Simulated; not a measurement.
# Br4Be2, PBEsol: a self-consistent calculation at fixed positions

Program: an electronic-structure code (development build), plane waves with its own PAW datasets. The cell matches entry 1526850 of the Crystallography Open Database, at 1.023 times its volume per atom.

## Input

Lengths are in Å, energies in eV and positions fractional. Keys for the starting density, mixing and convergence are left out.

```yaml
crystal:
  lattice:
    - [0.0, 0.0, 5.584656]
    - [5.610851, 0.0, 0.0]
    - [2.805426, 5.241597, -2.792328]
  atoms:
    - { symbol: Br, position: [0.11501, 0.09919, 0.23002] }
    - { symbol: Br, position: [0.88499, 0.90081, 0.76998] }
    - { symbol: Br, position: [0.38499, 0.32921, 0.76998] }
    - { symbol: Br, position: [0.61501, 0.67079, 0.23002] }
    - { symbol: Be, position: [0.25, 0.0, 0.0] }
    - { symbol: Be, position: [0.75, 0.0, 0.0] }
kpoints:
  mp_grid: { grid: [4, 4, 4], shift: [0.0, 0.0, 0.5] }
magnetization:
  spin_polarized: false
scf:
  occupations: { method: fermi_dirac }
  lower_state_search: "off"
hamiltonian:
  pseudopotentials: { kind: paw }
  xc: pbesol
basis:
  ecutwfc: 420
```

## Result

- Free energy: -11132.6427 eV per cell, -1855.4405 eV per atom (its zero depends on the PAW datasets)
- Energy extrapolated to zero smearing: -11132.6427 eV per cell
- Valence electrons: 32
- k-points at the start of the run: 17
- Spin: not polarised

Electrons near each atom are the smooth valence density's integral over a sphere (radii in Å: Br 1.40, Be 1.31). The spheres may overlap, only waves up to 11 Å⁻¹ are summed, and the values aren't ionic charges.

| Atom | Electrons |
|---|---|
| Br 1 | 6.15 |
| Br 2 | 6.15 |
| Br 3 | 6.15 |
| Br 4 | 6.15 |
| Be 5 | 2.16 |
| Be 6 | 2.16 |

Long-wave Fourier components of the smooth valence density, as its integral over the cell times exp(-iG·r), in electrons:

| h k l | d, Å | Re | Im |
|---|---|---|---|
| 0 0 1 | 5.242 | 5.13 | 0.00 |
| 0 1 0 | 4.947 | 5.67 | 0.00 |
| 0 1 1 | 4.947 | 5.67 | 0.00 |
| 1 1 -1 | 3.159 | 12.1 | 0.00 |
| 1 -1 0 | 3.159 | 12.1 | 0.00 |
| 1 1 1 | 3.159 | -12.1 | 0.00 |
| 1 -1 -2 | 3.159 | -12.1 | 0.00 |
| 0 1 2 | 2.966 | -0.61 | 0.00 |
| 0 1 -1 | 2.966 | -0.61 | 0.00 |
| 0 2 1 | 2.805 | -7.95 | 0.00 |
| 2 0 -1 | 2.792 | 9.24 | 0.00 |
| 0 0 2 | 2.621 | -7.43 | 0.00 |
| 0 2 0 | 2.473 | -0.44 | 0.00 |
| 0 2 2 | 2.473 | -0.44 | 0.00 |

This state isn't known to be the ground state.
